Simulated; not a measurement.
# Bi2Ba2S7SeB2, PBE: a self-consistent calculation at fixed positions

Program: an electronic-structure code (development build), plane waves with its own PAW datasets. The cell is a crystal's, with a point defect. It was generated, and needn't be a real material.

## Input

Lengths are in Å, energies in eV and positions fractional. Keys for the starting density, mixing and convergence are left out.

```yaml
crystal:
  lattice:
    - [0.127873, 6.315725, 0.097154]
    - [7.544642, -3.004422, -0.12374]
    - [1.617895, -0.084052, -7.528881]
  atoms:
    - { symbol: Bi, position: [0.440426, 0.899451, 0.247104] }
    - { symbol: Bi, position: [0.543305, 0.096412, 0.735614] }
    - { symbol: Ba, position: [0.820807, 0.654944, 0.687827] }
    - { symbol: Ba, position: [0.182138, 0.369115, 0.305309] }
    - { symbol: S, position: [0.325899, 0.670724, 0.55942] }
    - { symbol: Se, position: [0.642417, 0.319938, 0.460541] }
    - { symbol: S, position: [0.978168, 0.926756, 0.331744] }
    - { symbol: S, position: [0.04198, 0.073528, 0.683589] }
    - { symbol: S, position: [0.613226, 0.731801, 0.065192] }
    - { symbol: S, position: [0.914141, 0.280627, 0.937596] }
    - { symbol: S, position: [0.404415, 0.287868, 0.937187] }
    - { symbol: S, position: [0.080588, 0.704622, 0.079233] }
    - { symbol: B, position: [0.884531, 0.801367, 0.148014] }
    - { symbol: B, position: [0.078964, 0.191657, 0.849304] }
kpoints:
  mp_grid: { grid: [3, 3, 3], shift: [0.5, 0.0, 0.5] }
magnetization:
  spin_polarized: true
scf:
  occupations: { method: fermi_dirac }
hamiltonian:
  pseudopotentials: { kind: paw }
  xc: pbe
total_charge: 1
basis:
  ecutwfc: 420
```

## Result

- Free energy: -48805.2884 eV per cell, -3486.0920 eV per atom (its zero depends on the PAW datasets)
- Energy extrapolated to zero smearing: -48805.1719 eV per cell
- Valence electrons: 113
- k-points at the start of the run: 14
- Spin: collinear, with every site's spin moment under 0.01 μB

Electrons near each atom are the smooth valence density's integral over a sphere (radii in Å: Bi 1.40, Ba 1.40, S 1.32, Se 1.40, B 1.15). The spheres may overlap, only waves up to 11 Å⁻¹ are summed, and the values aren't ionic charges.

| Atom | Electrons |
|---|---|
| Bi 1 | 12.61 |
| Bi 2 | 12.71 |
| Ba 3 | 7.31 |
| Ba 4 | 7.31 |
| S 5 | 5.15 |
| Se 6 | 15.09 |
| S 7 | 5.38 |
| S 8 | 5.54 |
| S 9 | 5.52 |
| S 10 | 5.54 |
| S 11 | 5.21 |
| S 12 | 5.44 |
| B 13 | 3.28 |
| B 14 | 3.39 |

Long-wave Fourier components of the smooth valence density, as its integral over the cell times exp(-iG·r), in electrons:

| h k l | d, Å | Re | Im |
|---|---|---|---|
| 0 0 1 | 7.510 | -8.69 | -2.19 |
| 0 1 0 | 7.417 | 9.36 | -7.79 |
| 0 1 1 | 5.977 | 18.4 | 10.4 |
| 1 0 0 | 5.905 | -14.2 | 5.94 |
| 1 -1 0 | 5.712 | -12.2 | -9.24 |
| 1 -1 -1 | 4.817 | -2.43 | 7.74 |
| 1 0 1 | 4.780 | -2.02 | -5.31 |
| 0 1 -1 | 4.777 | -9.39 | 6.41 |
| 1 0 -1 | 4.515 | 16.8 | -7.08 |
| 1 -1 1 | 4.317 | 12.7 | 11.3 |
| 1 1 0 | 3.982 | -1.75 | 3.23 |
| 1 -2 0 | 3.808 | -0.68 | -1.29 |
| 1 1 1 | 3.773 | -21.1 | -5.78 |
| 0 0 2 | 3.755 | -8.43 | 0.92 |

This state isn't known to be the ground state.
